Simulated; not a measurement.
# KBrO3, r2SCAN: a self-consistent calculation at fixed positions

Program: an electronic-structure code (development build), plane waves with its own PAW datasets. The cell is strained, with displaced atoms. It was generated, and needn't be a real material.

## Input

Lengths are in Å, energies in eV and positions fractional. Keys for the starting density, mixing and convergence are left out.

```yaml
crystal:
  lattice:
    - [4.464738, 0.070293, -0.055107]
    - [0.381568, 4.407623, -0.116358]
    - [0.261163, 0.17972, 4.377792]
  atoms:
    - { symbol: K, position: [0.966139, 0.001042, 0.968202] }
    - { symbol: Br, position: [0.50721, 0.507728, 0.513831] }
    - { symbol: O, position: [0.575385, 0.589858, 0.134511] }
    - { symbol: O, position: [0.128442, 0.604516, 0.604175] }
    - { symbol: O, position: [0.564523, 0.138988, 0.578274] }
kpoints:
  mp_grid: { grid: [4, 4, 4], shift: [0.5, 0.5, 0.5] }
magnetization:
  spin_polarized: false
scf:
  occupations: { method: fermi_dirac }
  lower_state_search: "off"
hamiltonian:
  pseudopotentials: { kind: paw }
  xc: r2scan
basis:
  ecutwfc: 500
```

## Result

- Free energy: -6036.1769 eV per cell, -1207.2354 eV per atom (its zero depends on the PAW datasets)
- Energy extrapolated to zero smearing: -6036.1769 eV per cell
- Valence electrons: 34
- k-points at the start of the run: 32
- Spin: not polarised

Electrons near each atom are the smooth valence density's integral over a sphere (radii in Å: K 1.40, Br 1.40, O 0.95). The spheres may overlap, only waves up to 11 Å⁻¹ are summed, and the values aren't ionic charges.

| Atom | Electrons |
|---|---|
| K 1 | 7.87 |
| Br 2 | 7.84 |
| O 3 | 5.68 |
| O 4 | 5.68 |
| O 5 | 5.76 |

Long-wave Fourier components of the smooth valence density, as the integral over the cell of the density times exp(-iG·r), in electrons:

| h k l | d, Å | Re | Im |
|---|---|---|---|
| 1 0 0 | 4.438 | -3.63 | 2.30 |
| 0 1 0 | 4.402 | -2.85 | 2.24 |
| 0 0 1 | 4.384 | -3.03 | 3.46 |
| 1 1 0 | 3.297 | 8.79 | 5.96 |
| 1 0 1 | 3.193 | 8.86 | 7.20 |
| 0 1 1 | 3.130 | 7.31 | 5.13 |
| 0 1 -1 | 3.083 | 3.53 | -0.54 |
| 1 0 -1 | 3.049 | 3.41 | -0.40 |
| 1 -1 0 | 2.978 | 3.32 | 0.15 |
| 1 1 1 | 2.694 | -1.90 | -9.17 |
| 1 1 -1 | 2.579 | 12.0 | -6.41 |
| 1 -1 1 | 2.487 | 11.5 | -3.62 |
| 1 -1 -1 | 2.440 | 10.2 | 7.90 |
| 2 0 0 | 2.219 | 8.48 | -7.49 |

This state isn't known to be the ground state.
